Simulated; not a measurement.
# BiKF6Rb2, PBEsol: a self-consistent calculation at fixed positions

Program: an electronic-structure code (development build), plane waves with its own PAW datasets. The cell is a known structure type with other elements put in, then strained and with its atoms displaced. It was generated, and needn't be a real material.

## Input

Lengths are in Å, energies in eV and positions fractional. Keys for the starting density, mixing and convergence are left out.

```yaml
crystal:
  lattice:
    - [0.00286, 4.729668, 4.717858]
    - [4.741927, 0.010104, 4.710615]
    - [4.748039, 4.728538, 0.003991]
  atoms:
    - { symbol: Bi, position: [0.99455, 0.006455, 0.974613] }
    - { symbol: K, position: [0.499556, 0.527226, 0.490345] }
    - { symbol: F, position: [0.778121, 0.248828, 0.202563] }
    - { symbol: F, position: [0.261707, 0.762303, 0.2573] }
    - { symbol: F, position: [0.242524, 0.761926, 0.770118] }
    - { symbol: F, position: [0.766617, 0.230296, 0.732438] }
    - { symbol: F, position: [0.250545, 0.205595, 0.754929] }
    - { symbol: F, position: [0.732842, 0.80241, 0.215952] }
    - { symbol: Rb, position: [0.278295, 0.229582, 0.243836] }
    - { symbol: Rb, position: [0.738749, 0.715368, 0.75074] }
kpoints:
  mp_grid: { grid: [4, 4, 4], shift: [0.5, 0.0, 0.5] }
magnetization:
  spin_polarized: false
scf:
  occupations: { method: methfessel_paxton, width: 0.0107 }
  lower_state_search: "off"
hamiltonian:
  pseudopotentials: { kind: paw }
  xc: pbesol
basis:
  ecutwfc: 420
```

## Result

- Free energy: -25003.3887 eV per cell, -2500.3389 eV per atom (its zero depends on the PAW datasets)
- Energy extrapolated to zero smearing: -25003.3887 eV per cell
- Valence electrons: 84
- k-points at the start of the run: 32
- Spin: not polarised

Electrons near each atom are the smooth valence density's integral over a sphere (radii in Å: Bi 1.40, K 1.40, F 0.96, Rb 1.40). The spheres may overlap, only waves up to 11 Å⁻¹ are summed, and the values aren't ionic charges.

| Atom | Electrons |
|---|---|
| Bi 1 | 12.76 |
| K 2 | 8.01 |
| F 3 | 6.67 |
| F 4 | 6.66 |
| F 5 | 6.70 |
| F 6 | 6.67 |
| F 7 | 6.68 |
| F 8 | 6.69 |
| Rb 9 | 7.43 |
| Rb 10 | 7.43 |

Long-wave Fourier components of the smooth valence density, as its integral over the cell times exp(-iG·r), in electrons:

| h k l | d, Å | Re | Im |
|---|---|---|---|
| 1 1 1 | 5.464 | 7.66 | 2.96 |
| 1 0 0 | 5.460 | 3.67 | 0.28 |
| 0 0 1 | 5.458 | 7.97 | 1.65 |
| 0 1 0 | 5.449 | 9.83 | 0.61 |
| 0 1 1 | 4.744 | 18.4 | -0.94 |
| 1 0 1 | 4.724 | 17.8 | 5.82 |
| 1 1 0 | 4.712 | 18.8 | -5.16 |
| 1 1 2 | 3.350 | 12.3 | 5.48 |
| 1 0 -1 | 3.344 | 12.5 | -1.32 |
| 1 -1 0 | 3.344 | 11.1 | 1.98 |
| 1 2 1 | 3.342 | 12.1 | 1.70 |
| 2 1 1 | 3.340 | 11.8 | 0.30 |
| 0 1 -1 | 3.332 | 12.4 | -1.51 |
| 1 2 2 | 2.859 | -3.36 | 2.99 |

This state isn't known to be the ground state.
